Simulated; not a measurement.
# Sr2MoFeO6, BLYP: a self-consistent calculation at fixed positions

Program: an electronic-structure code (development build), plane waves with its own PAW datasets. The cell is strained, with displaced atoms. It was generated, and needn't be a real material.

## Input

Lengths are in Å, energies in eV and positions fractional. Keys for the starting density, mixing and convergence are left out.

```yaml
crystal:
  lattice:
    - [-0.00042, 5.753829, 0.031707]
    - [5.68434, -0.00042, 0.080595]
    - [2.78478, 2.854209, -4.003808]
  atoms:
    - { symbol: Sr, position: [0.729845, 0.242728, 0.534389] }
    - { symbol: Sr, position: [0.23948, 0.744504, 0.505615] }
    - { symbol: Mo, position: [0.507009, 0.502383, 0.000143] }
    - { symbol: Fe, position: [0.989169, 0.990146, 0.992833] }
    - { symbol: O, position: [0.214045, 0.224169, 0.547375] }
    - { symbol: O, position: [0.755724, 0.727461, 0.496253] }
    - { symbol: O, position: [0.23845, 0.274681, 0.993756] }
    - { symbol: O, position: [0.264959, 0.743365, 0.006177] }
    - { symbol: O, position: [0.740027, 0.747547, 0.024507] }
    - { symbol: O, position: [0.749617, 0.237524, 0.030955] }
kpoints:
  mp_grid: { grid: [4, 4, 5], shift: [0.5, 0.5, 0.0] }
magnetization:
  spin_polarized: false
scf:
  occupations: { method: fermi_dirac }
  lower_state_search: "off"
hamiltonian:
  pseudopotentials: { kind: paw }
  xc: blyp
basis:
  ecutwfc: 420
```

## Result

- Free energy: -19994.3928 eV per cell, -1999.4393 eV per atom (its zero depends on the PAW datasets)
- Energy extrapolated to zero smearing: -19994.3437 eV per cell
- Valence electrons: 86
- k-points at the start of the run: 40
- Spin: not polarised

Electrons near each atom are the smooth valence density's integral over a sphere (radii in Å: Sr 1.40, Mo 1.40, Fe 1.40, O 0.95). The spheres may overlap, only waves up to 11 Å⁻¹ are summed, and the values aren't ionic charges.

| Atom | Electrons |
|---|---|
| Sr 1 | 7.99 |
| Sr 2 | 7.98 |
| Mo 3 | 12.85 |
| Fe 4 | 16.41 |
| O 5 | 5.68 |
| O 6 | 5.65 |
| O 7 | 5.63 |
| O 8 | 5.67 |
| O 9 | 5.70 |
| O 10 | 5.65 |

Long-wave Fourier components of the smooth valence density, as the integral over the cell of the density times exp(-iG·r), in electrons:

| h k l | d, Å | Re | Im |
|---|---|---|---|
| 1 0 0 | 4.719 | 3.65 | 1.47 |
| 0 1 0 | 4.718 | 2.56 | 1.04 |
| 1 0 1 | 4.670 | 3.99 | 1.94 |
| 0 1 1 | 4.595 | 5.34 | 1.52 |
| 0 0 1 | 4.059 | 20.7 | 1.75 |
| 1 -1 0 | 4.044 | 20.4 | 1.04 |
| 1 1 1 | 4.042 | 20.2 | 2.25 |
| 1 1 0 | 2.905 | 18.6 | 0.21 |
| 1 -1 1 | 2.882 | 18.4 | 4.11 |
| 2 0 1 | 2.877 | 18.2 | 3.57 |
| 1 -1 -1 | 2.847 | 18.1 | 1.84 |
| 0 2 1 | 2.841 | 17.8 | 4.37 |
| 1 1 2 | 2.825 | 17.4 | 0.37 |
| 0 1 -1 | 2.470 | 1.41 | -0.02 |

This state isn't known to be the ground state. Spin polarisation was switched off, and a magnetic state may lie much lower.
